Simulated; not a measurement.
# PLiS4Zn, LDA: a self-consistent calculation at fixed positions

Program: an electronic-structure code (development build), plane waves with its own PAW datasets. The cell is strained, with displaced atoms. It was generated, and needn't be a real material.

## Input

Lengths are in Å, energies in eV and positions fractional. Keys for the starting density, mixing and convergence are left out.

```yaml
crystal:
  lattice:
    - [-0.007154, 5.624802, 0.008786]
    - [5.63531, -0.007154, -0.002618]
    - [2.816111, 2.802, -4.370925]
  atoms:
    - { symbol: P, position: [0.733831, 0.253556, 0.469464] }
    - { symbol: Li, position: [0.527374, 0.510749, 0.971528] }
    - { symbol: S, position: [0.4161, 0.9506, 0.725972] }
    - { symbol: S, position: [0.103878, 0.146176, 0.232897] }
    - { symbol: S, position: [0.865961, 0.332741, 0.755591] }
    - { symbol: S, position: [0.649868, 0.575761, 0.255604] }
    - { symbol: Zn, position: [0.009213, 0.009054, 0.993943] }
kpoints:
  mp_grid: { grid: [4, 4, 4], shift: [0.5, 0.0, 0.5] }
magnetization:
  spin_polarized: false
scf:
  occupations: { method: fermi_dirac, width: 0.084 }
  lower_state_search: "off"
hamiltonian:
  pseudopotentials: { kind: paw }
  xc: lda
basis:
  ecutwfc: 420
```

## Result

- Free energy: -7655.1048 eV per cell, -1093.5864 eV per atom (its zero depends on the PAW datasets)
- Energy extrapolated to zero smearing: -7655.1048 eV per cell
- Valence electrons: 44
- k-points at the start of the run: 32
- Spin: not polarised

Electrons near each atom are the smooth valence density's integral over a sphere (radii in Å: P 1.39, Li 1.40, S 1.32, Zn 1.40). The spheres may overlap, only waves up to 11 Å⁻¹ are summed, and the values aren't ionic charges.

| Atom | Electrons |
|---|---|
| P 1 | 5.83 |
| Li 2 | 3.10 |
| S 3 | 5.78 |
| S 4 | 5.44 |
| S 5 | 5.38 |
| S 6 | 5.67 |
| Zn 7 | 11.87 |

Long-wave Fourier components of the smooth valence density, as the integral over the cell of the density times exp(-iG·r), in electrons:

| h k l | d, Å | Re | Im |
|---|---|---|---|
| 0 1 1 | 4.739 | 8.03 | 4.91 |
| 1 0 0 | 4.738 | 7.56 | 4.84 |
| 0 1 0 | 4.735 | 8.43 | -7.50 |
| 1 0 1 | 4.724 | 9.57 | -4.76 |
| 0 0 1 | 4.374 | 8.93 | 0.26 |
| 1 -1 0 | 3.986 | 8.67 | -1.31 |
| 1 1 1 | 3.976 | 8.41 | -3.45 |
| 1 -1 -1 | 2.950 | 12.7 | 9.01 |
| 1 1 0 | 2.944 | 11.1 | -10.5 |
| 1 -1 1 | 2.942 | 11.6 | -8.43 |
| 1 1 2 | 2.940 | 11.3 | 10.4 |
| 0 2 1 | 2.818 | 3.44 | -0.71 |
| 2 0 1 | 2.812 | 2.30 | 0.30 |
| 1 0 -1 | 2.592 | 6.53 | -0.30 |

This state isn't known to be the ground state.
